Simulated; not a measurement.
# Ca2Co4Se8, PBE: a self-consistent calculation at fixed positions

Program: an electronic-structure code (development build), plane waves with its own PAW datasets. The cell is disordered. It was generated, and needn't be a real material.

## Input

Lengths are in Å, energies in eV and positions fractional. Keys for the starting density, mixing and convergence are left out.

```yaml
crystal:
  lattice:
    - [5.481101, -0.365909, 0.329016]
    - [-0.352566, 7.957428, 0.773554]
    - [0.781909, -0.174773, 6.762478]
  atoms:
    - { symbol: Ca, position: [0.748456, 0.187911, 0.069462] }
    - { symbol: Ca, position: [0.163225, 0.07574, 0.368758] }
    - { symbol: Co, position: [0.720187, 0.208109, 0.621093] }
    - { symbol: Co, position: [0.383728, 0.703567, 0.240194] }
    - { symbol: Co, position: [0.259689, 0.408665, 0.07535] }
    - { symbol: Co, position: [0.063834, 0.458248, 0.689151] }
    - { symbol: Se, position: [0.233718, 0.16654, 0.779839] }
    - { symbol: Se, position: [0.626614, 0.927961, 0.434871] }
    - { symbol: Se, position: [0.781787, 0.906289, 0.79533] }
    - { symbol: Se, position: [0.136491, 0.87973, 0.008548] }
    - { symbol: Se, position: [0.908609, 0.568394, 0.357476] }
    - { symbol: Se, position: [0.820607, 0.611435, 0.989414] }
    - { symbol: Se, position: [0.455166, 0.406234, 0.413275] }
    - { symbol: Se, position: [0.567204, 0.637863, 0.657288] }
kpoints:
  mp_grid: { grid: [4, 3, 3], shift: [0.5, 0.5, 0.5] }
magnetization:
  spin_polarized: false
scf:
  occupations: { method: fermi_dirac }
  lower_state_search: "off"
hamiltonian:
  pseudopotentials: { kind: paw }
  xc: pbe
basis:
  ecutwfc: 420
```

## Result

- Free energy: -67887.0112 eV per cell, -4849.0722 eV per atom (its zero depends on the PAW datasets)
- Energy extrapolated to zero smearing: -67886.6773 eV per cell
- Valence electrons: 216
- k-points at the start of the run: 18
- Spin: not polarised

Electrons near each atom are the smooth valence density's integral over a sphere (radii in Å: Ca 1.40, Co 1.39, Se 1.40). The spheres may overlap, only waves up to 11 Å⁻¹ are summed, and the values aren't ionic charges.

| Atom | Electrons |
|---|---|
| Ca 1 | 8.42 |
| Ca 2 | 8.47 |
| Co 3 | 16.22 |
| Co 4 | 16.20 |
| Co 5 | 16.09 |
| Co 6 | 16.20 |
| Se 7 | 14.92 |
| Se 8 | 15.04 |
| Se 9 | 14.99 |
| Se 10 | 14.98 |
| Se 11 | 14.90 |
| Se 12 | 14.92 |
| Se 13 | 15.00 |
| Se 14 | 14.88 |

Long-wave Fourier components of the smooth valence density, as its integral over the cell times exp(-iG·r), in electrons:

| h k l | d, Å | Re | Im |
|---|---|---|---|
| 0 1 0 | 7.930 | -21.2 | 5.74 |
| 0 0 1 | 6.680 | -7.42 | 8.70 |
| 1 0 0 | 5.380 | -1.86 | 5.85 |
| 0 1 1 | 5.339 | 21.5 | 24.4 |
| 0 1 -1 | 4.906 | -13.2 | -1.34 |
| 1 -1 0 | 4.718 | 13.3 | 15.4 |
| 1 0 1 | 4.625 | 6.68 | -6.51 |
| 1 1 0 | 4.227 | -16.3 | 6.75 |
| 1 -1 1 | 4.071 | 4.79 | -5.00 |
| 0 2 0 | 3.965 | 13.3 | -4.54 |
| 1 1 1 | 3.924 | 3.74 | -15.5 |
| 1 0 -1 | 3.858 | 45.0 | -34.3 |
| 1 -1 -1 | 3.668 | 15.8 | -25.1 |
| 0 2 1 | 3.545 | -5.56 | 4.20 |

This state isn't known to be the ground state.
